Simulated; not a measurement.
# Na, r2SCAN: a self-consistent calculation at fixed positions

Program: an electronic-structure code (development build), plane waves with its own PAW datasets. The system is an isolated atom, molecule or cluster in a periodic box.

## Input

Lengths are in Å, energies in eV and positions fractional. Keys for the starting density, mixing and convergence are left out.

```yaml
crystal:
  lattice:
    - [10.942321, 0.0, 0.0]
    - [0.0, 10.776512, 0.0]
    - [0.0, 0.0, 11.103476]
  atoms:
    - { symbol: Na, position: [0.5, 0.5, 0.5], spin: 1.0 }
kpoints:
  mp_grid: { grid: [1, 1, 1], shift: [0.0, 0.0, 0.0] }
magnetization:
  spin_polarized: true
scf:
  occupations: { method: gaussian, width: 0.0181 }
hamiltonian:
  pseudopotentials: { kind: paw }
  xc: r2scan
basis:
  ecutwfc: 500
```

## Result

- Free energy: -1487.5495 eV per cell, -1487.5495 eV per atom (its zero depends on the PAW datasets)
- Energy extrapolated to zero smearing: -1487.5495 eV per cell
- Valence electrons: 9
- k-points at the start of the run: 1
- Spin: collinear
- Total spin moment of the cell: about 1.0 μB

Electrons near each atom are the smooth valence density's integral over a sphere (radii in Å: Na 1.40). The spheres may overlap, only waves up to 11 Å⁻¹ are summed, and the values aren't ionic charges. The spin moments are the program's own, from other spheres that don't overlap.

| Atom | Electrons | Spin moment, μB |
|---|---|---|
| Na 1 | 8.16 | 0.99 |

Long-wave Fourier components of the smooth valence density, as its integral over the cell times exp(-iG·r), in electrons:

| h k l | d, Å | Re | Im |
|---|---|---|---|
| 0 0 1 | 11.104 | -8.64 | 0.00 |
| 1 0 0 | 10.942 | -8.63 | 0.00 |
| 0 1 0 | 10.777 | -8.62 | 0.00 |
| 1 0 1 | 7.794 | 8.34 | 0.00 |
| 1 0 -1 | 7.794 | 8.34 | 0.00 |
| 0 1 1 | 7.733 | 8.33 | 0.00 |
| 0 1 -1 | 7.733 | 8.33 | 0.00 |
| 1 1 0 | 7.678 | 8.32 | 0.00 |
| 1 -1 0 | 7.678 | 8.32 | 0.00 |
| 1 1 1 | 6.315 | -8.08 | 0.00 |
| 1 1 -1 | 6.315 | -8.08 | 0.00 |
| 1 -1 1 | 6.315 | -8.08 | 0.00 |
| 1 -1 -1 | 6.315 | -8.08 | 0.00 |
| 0 0 2 | 5.552 | 7.90 | 0.00 |

This state isn't known to be the ground state.
